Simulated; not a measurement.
# Lu4Si4Mn4, a composed functional: a self-consistent calculation at fixed positions

Program: an electronic-structure code (development build), plane waves with its own PAW datasets. The cell is a slab in vacuum. It was generated, and needn't be a real material.

## Input

Lengths are in Å, energies in eV and positions fractional. Keys for the starting density, mixing and convergence are left out.

```yaml
crystal:
  lattice:
    - [3.796742, 0.0, 0.0]
    - [-0.152439, -6.533034, 0.0]
    - [0.0, 0.0, 23.69078738]
  atoms:
    - { symbol: Lu, position: [0.300627, 0.035525, 0.64121074] }
    - { symbol: Lu, position: [0.842106, 0.487705, 0.46446749] }
    - { symbol: Lu, position: [0.27594, 0.514233, 0.35878926] }
    - { symbol: Lu, position: [0.817932, 0.967289, 0.52745926] }
    - { symbol: Si, position: [0.28147, 0.268879, 0.54013142] }
    - { symbol: Si, position: [0.768536, 0.23204, 0.38114883] }
    - { symbol: Si, position: [0.258388, 0.746501, 0.45781353] }
    - { symbol: Si, position: [0.805867, 0.722511, 0.62379032] }
    - { symbol: Mn, position: [0.278624, 0.150739, 0.44388263] }
    - { symbol: Mn, position: [0.777683, 0.378545, 0.60679801] }
    - { symbol: Mn, position: [0.22266, 0.63897, 0.55600316] }
    - { symbol: Mn, position: [0.816766, 0.870054, 0.41628199] }
kpoints:
  mp_grid: { grid: [5, 3, 1], shift: [0.0, 0.5, 0.0] }
magnetization:
  spin_polarized: false
scf:
  occupations: { method: fermi_dirac }
  lower_state_search: "off"
hamiltonian:
  pseudopotentials: { kind: paw }
  xc: { exchange: r2scan, correlation: pbe }
efield:
  axis: 3
  dipole_correction: true
basis:
  ecutwfc: 500
```

## Result

- Free energy: -77130.6138 eV per cell, -6427.5511 eV per atom (its zero depends on the PAW datasets)
- Energy extrapolated to zero smearing: -77130.4041 eV per cell
- Valence electrons: 176
- k-points at the start of the run: 8
- Spin: not polarised

Electrons near each atom are the smooth valence density's integral over a sphere (radii in Å: Lu 1.40, Si 1.40, Mn 1.40). The spheres may overlap, only waves up to 11 Å⁻¹ are summed, and the values aren't ionic charges.

| Atom | Electrons |
|---|---|
| Lu 1 | 22.84 |
| Lu 2 | 23.36 |
| Lu 3 | 22.92 |
| Lu 4 | 23.13 |
| Si 5 | 3.71 |
| Si 6 | 3.59 |
| Si 7 | 4.23 |
| Si 8 | 3.56 |
| Mn 9 | 14.69 |
| Mn 10 | 14.42 |
| Mn 11 | 14.70 |
| Mn 12 | 14.83 |

Long-wave Fourier components of the smooth valence density, as the integral over the cell of the density times exp(-iG·r), in electrons:

| h k l | d, Å | Re | Im |
|---|---|---|---|
| 0 0 1 | 23.691 | -146 | 0.59 |
| 0 0 2 | 11.845 | 74.7 | 0.84 |
| 0 0 3 | 7.897 | -5.45 | -4.69 |
| 0 1 0 | 6.533 | -2.84 | -0.26 |
| 0 1 1 | 6.298 | 6.35 | 24.0 |
| 0 1 -1 | 6.298 | -3.50 | -27.1 |
| 0 0 4 | 5.923 | -27.4 | 9.35 |
| 0 1 2 | 5.721 | -3.37 | -24.8 |
| 0 1 -2 | 5.721 | 7.29 | 35.8 |
| 0 1 3 | 5.034 | -5.81 | 3.11 |
| 0 1 -3 | 5.034 | -4.73 | -19.9 |
| 0 0 5 | 4.738 | 19.9 | -12.3 |
| 0 1 4 | 4.388 | 17.2 | 21.2 |
| 0 1 -4 | 4.388 | -3.92 | -5.72 |

This state isn't known to be the ground state. Spin polarisation was switched off, and a magnetic state may lie much lower.
